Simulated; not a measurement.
# TiO3La, PBEsol: a self-consistent calculation at fixed positions

Program: an electronic-structure code (development build), plane waves with its own PAW datasets. The cell is a known structure type with other elements put in, at an estimated volume. It was generated, and needn't be a real material.

## Input

Lengths are in Å, energies in eV and positions fractional. Keys for the starting density, mixing and convergence are left out.

```yaml
crystal:
  lattice:
    - [4.01389134, 0.0, 0.0]
    - [0.0, 4.01389134, 0.0]
    - [0.0, 0.0, 4.01389134]
  atoms:
    - { symbol: Ti, position: [0.0, 0.0, 0.0], spin: 1.0 }
    - { symbol: O, position: [0.5, 0.0, 0.0] }
    - { symbol: O, position: [0.0, 0.5, 0.0] }
    - { symbol: O, position: [0.0, 0.0, 0.5] }
    - { symbol: La, position: [0.5, 0.5, 0.5] }
kpoints:
  mp_grid: { grid: [5, 5, 5], shift: [0.5, 0.5, 0.5] }
magnetization:
  spin_polarized: true
scf:
  occupations: { method: gaussian, width: 0.0273 }
hamiltonian:
  pseudopotentials: { kind: paw }
  xc: pbesol
basis:
  ecutwfc: 420
```

## Result

- Free energy: -10326.3029 eV per cell, -2065.2606 eV per atom (its zero depends on the PAW datasets)
- Energy extrapolated to zero smearing: -10326.3023 eV per cell
- Valence electrons: 41
- k-points at the start of the run: 10
- Spin: collinear
- Total spin moment of the cell: about 0.0 μB

Electrons near each atom are the smooth valence density's integral over a sphere (radii in Å: Ti 1.40, O 0.95, La 1.40). The spheres may overlap, only waves up to 11 Å⁻¹ are summed, and the values aren't ionic charges. The spin moments are the program's own, from other spheres that don't overlap.

| Atom | Electrons | Spin moment, μB |
|---|---|---|
| Ti 1 | 11.82 | 0.00 |
| O 2 | 5.67 | 0.00 |
| O 3 | 5.67 | 0.00 |
| O 4 | 5.67 | 0.00 |
| La 5 | 8.09 | 0.01 |

Long-wave Fourier components of the smooth valence density, as its integral over the cell times exp(-iG·r), in electrons:

| h k l | d, Å | Re | Im |
|---|---|---|---|
| 0 0 1 | 4.014 | 8.01 | 0.00 |
| 0 1 0 | 4.014 | 8.01 | 0.00 |
| 1 0 0 | 4.014 | 8.01 | 0.00 |
| 0 1 1 | 2.838 | 6.23 | 0.00 |
| 0 1 -1 | 2.838 | 6.23 | 0.00 |
| 1 0 1 | 2.838 | 6.23 | 0.00 |
| 1 0 -1 | 2.838 | 6.23 | 0.00 |
| 1 1 0 | 2.838 | 6.23 | 0.00 |
| 1 -1 0 | 2.838 | 6.23 | 0.00 |
| 1 1 1 | 2.317 | -7.46 | 0.00 |
| 1 1 -1 | 2.317 | -7.46 | 0.00 |
| 1 -1 1 | 2.317 | -7.46 | 0.00 |
| 1 -1 -1 | 2.317 | -7.46 | 0.00 |
| 0 0 2 | 2.007 | 15.3 | 0.00 |

This state isn't known to be the ground state.
